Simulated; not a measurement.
# W2Cr, a composed functional: a self-consistent calculation at fixed positions

Program: an electronic-structure code (development build), plane waves with its own PAW datasets. The cell is a known structure type with other elements put in, at an estimated volume. It was generated, and needn't be a real material.

## Input

Lengths are in Å, energies in eV and positions fractional. Keys for the starting density, mixing and convergence are left out.

```yaml
crystal:
  lattice:
    - [0.0, 3.047911, 0.0]
    - [3.047911, 0.0, 0.0]
    - [1.523955, 1.523955, -5.3562]
  atoms:
    - { symbol: W, position: [0.34, 0.34, 0.32] }
    - { symbol: W, position: [0.66, 0.66, 0.68] }
    - { symbol: Cr, position: [0.0, 0.0, 0.0] }
kpoints:
  mp_grid: { grid: [6, 6, 4], shift: [0.0, 0.0, 0.5] }
magnetization:
  spin_polarized: false
scf:
  occupations: { method: fermi_dirac, width: 0.1389 }
  lower_state_search: "off"
hamiltonian:
  pseudopotentials: { kind: paw }
  xc:
    exchange: { pbe: { weight: 1.0, kappa: 0.806, mu: 0.2275 } }
    correlation: lyp
basis:
  ecutwfc: 420
```

## Result

- Free energy: -24146.8925 eV per cell, -8048.9642 eV per atom (its zero depends on the PAW datasets)
- Energy extrapolated to zero smearing: -24146.7969 eV per cell
- Valence electrons: 42
- k-points at the start of the run: 42
- Spin: not polarised

Electrons near each atom are the smooth valence density's integral over a sphere (radii in Å: W 1.40, Cr 1.40). The spheres may overlap, only waves up to 11 Å⁻¹ are summed, and the values aren't ionic charges.

| Atom | Electrons |
|---|---|
| W 1 | 12.37 |
| W 2 | 12.37 |
| Cr 3 | 13.53 |

Long-wave Fourier components of the smooth valence density, as its integral over the cell times exp(-iG·r), in electrons:

| h k l | d, Å | Re | Im |
|---|---|---|---|
| 0 0 1 | 5.356 | 2.61 | 0.00 |
| 0 1 0 | 2.932 | 1.62 | 0.00 |
| 1 0 0 | 2.932 | 1.62 | 0.00 |
| 0 1 1 | 2.932 | 1.62 | 0.00 |
| 1 0 1 | 2.932 | 1.62 | 0.00 |
| 0 0 2 | 2.678 | 0.59 | 0.00 |
| 0 1 2 | 2.318 | 17.7 | 0.00 |
| 0 1 -1 | 2.318 | 17.7 | 0.00 |
| 1 0 -1 | 2.318 | 17.7 | 0.00 |
| 1 0 2 | 2.318 | 17.7 | 0.00 |
| 1 -1 0 | 2.155 | 16.0 | 0.00 |
| 1 1 1 | 2.155 | 16.0 | 0.00 |
| 1 -1 1 | 1.999 | 3.25 | 0.00 |
| 1 -1 -1 | 1.999 | 3.25 | 0.00 |

This state isn't known to be the ground state.
